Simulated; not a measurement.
# CClH3, r2SCAN: a self-consistent calculation at fixed positions

Program: an electronic-structure code (development build), plane waves with its own PAW datasets. The system is an isolated atom, molecule or cluster in a periodic box.

## Input

Lengths are in Å, energies in eV and positions fractional. Keys for the starting density, mixing and convergence are left out.

```yaml
crystal:
  lattice:
    - [10.0292, 0.0, 0.0]
    - [0.0, 10.641936, 0.0]
    - [0.0, 0.0, 10.046254]
  atoms:
    - { symbol: C, position: [0.48507374, 0.441671158, 0.50154544] }
    - { symbol: Cl, position: [0.514282031, 0.604903287, 0.450286065] }
    - { symbol: H, position: [0.580764764, 0.395096713, 0.527647514] }
    - { symbol: H, position: [0.445742175, 0.398585707, 0.418523576] }
    - { symbol: H, position: [0.419235236, 0.430033085, 0.581476424] }
kpoints:
  mp_grid: { grid: [1, 1, 1], shift: [0.0, 0.0, 0.0] }
magnetization:
  spin_polarized: false
scf:
  occupations: { method: fermi_dirac }
  lower_state_search: "off"
hamiltonian:
  pseudopotentials: { kind: paw }
  xc: r2scan
basis:
  ecutwfc: 500
```

## Result

- Free energy: -1384.1018 eV per cell, -276.8204 eV per atom (its zero depends on the PAW datasets)
- Energy extrapolated to zero smearing: -1384.1018 eV per cell
- Valence electrons: 14
- k-points at the start of the run: 1
- Spin: not polarised

Electrons near each atom are the smooth valence density's integral over a sphere (radii in Å: C 1.06, Cl 1.28, H 0.66). The spheres may overlap, only waves up to 11 Å⁻¹ are summed, and the values aren't ionic charges.

| Atom | Electrons |
|---|---|
| C 1 | 4.51 |
| Cl 2 | 6.29 |
| H 3 | 0.85 |
| H 4 | 0.96 |
| H 5 | 0.93 |

Long-wave Fourier components of the smooth valence density, as its integral over the cell times exp(-iG·r), in electrons:

| h k l | d, Å | Re | Im |
|---|---|---|---|
| 0 1 0 | 10.642 | -11.2 | 1.32 |
| 0 0 1 | 10.046 | -12.7 | -1.87 |
| 1 0 0 | 10.029 | -12.9 | -0.05 |
| 0 1 1 | 7.305 | 11.4 | 0.28 |
| 0 1 -1 | 7.305 | 8.95 | -2.44 |
| 1 1 0 | 7.299 | 9.79 | -1.13 |
| 1 -1 0 | 7.299 | 10.9 | 1.41 |
| 1 0 1 | 7.098 | 11.9 | 1.79 |
| 1 0 -1 | 7.098 | 11.5 | -1.75 |
| 1 1 1 | 5.905 | -10.2 | -0.22 |
| 1 1 -1 | 5.905 | -7.66 | 2.12 |
| 1 -1 1 | 5.905 | -8.90 | -2.58 |
| 1 -1 -1 | 5.905 | -10.8 | 0.27 |
| 0 2 0 | 5.321 | 4.89 | -1.09 |

This state isn't known to be the ground state.
